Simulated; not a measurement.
# Rb, a composed functional: a self-consistent calculation at fixed positions

Program: an electronic-structure code (development build), plane waves with its own PAW datasets. The system is an isolated atom, molecule or cluster in a periodic box.

## Input

Lengths are in Å, energies in eV and positions fractional. Keys for the starting density, mixing and convergence are left out.

```yaml
crystal:
  lattice:
    - [8.290143, 0.0, 0.0]
    - [0.0, 9.45644, 0.0]
    - [0.0, 0.0, 9.179699]
  atoms:
    - { symbol: Rb, position: [0.478503, 0.007602, 0.449749] }
kpoints:
  mp_grid: { grid: [1, 1, 1], shift: [0.0, 0.0, 0.0] }
magnetization:
  spin_polarized: false
scf:
  occupations: { method: fermi_dirac, width: 0.1098 }
  lower_state_search: "off"
hamiltonian:
  pseudopotentials: { kind: paw }
  xc: { exchange: r2scan, correlation: pbesol }
basis:
  ecutwfc: 500
```

## Result

- Free energy: -3284.0792 eV per cell, -3284.0792 eV per atom (its zero depends on the PAW datasets)
- Energy extrapolated to zero smearing: -3284.0031 eV per cell
- Valence electrons: 9
- k-points at the start of the run: 1
- Spin: not polarised

Electrons near each atom are the smooth valence density's integral over a sphere (radii in Å: Rb 1.40). The spheres may overlap, only waves up to 11 Å⁻¹ are summed, and the values aren't ionic charges.

| Atom | Electrons |
|---|---|
| Rb 1 | 7.44 |

Long-wave Fourier components of the smooth valence density, as its integral over the cell times exp(-iG·r), in electrons:

| h k l | d, Å | Re | Im |
|---|---|---|---|
| 0 1 0 | 9.456 | 7.80 | -0.37 |
| 0 0 1 | 9.180 | -7.37 | -2.41 |
| 1 0 0 | 8.290 | -7.44 | -1.01 |
| 0 1 1 | 6.587 | -6.83 | -1.88 |
| 0 1 -1 | 6.587 | -6.63 | 2.52 |
| 1 1 0 | 6.234 | -6.91 | -0.60 |
| 1 -1 0 | 6.234 | -6.82 | -1.26 |
| 1 0 1 | 6.152 | 6.21 | 3.01 |
| 1 0 -1 | 6.152 | 6.79 | -1.24 |
| 1 1 1 | 5.157 | 5.93 | 2.53 |
| 1 1 -1 | 5.157 | 6.28 | -1.46 |
| 1 -1 1 | 5.157 | 5.66 | 3.08 |
| 1 -1 -1 | 5.157 | 6.38 | -0.85 |
| 0 2 0 | 4.728 | 6.18 | -0.59 |

This state isn't known to be the ground state.
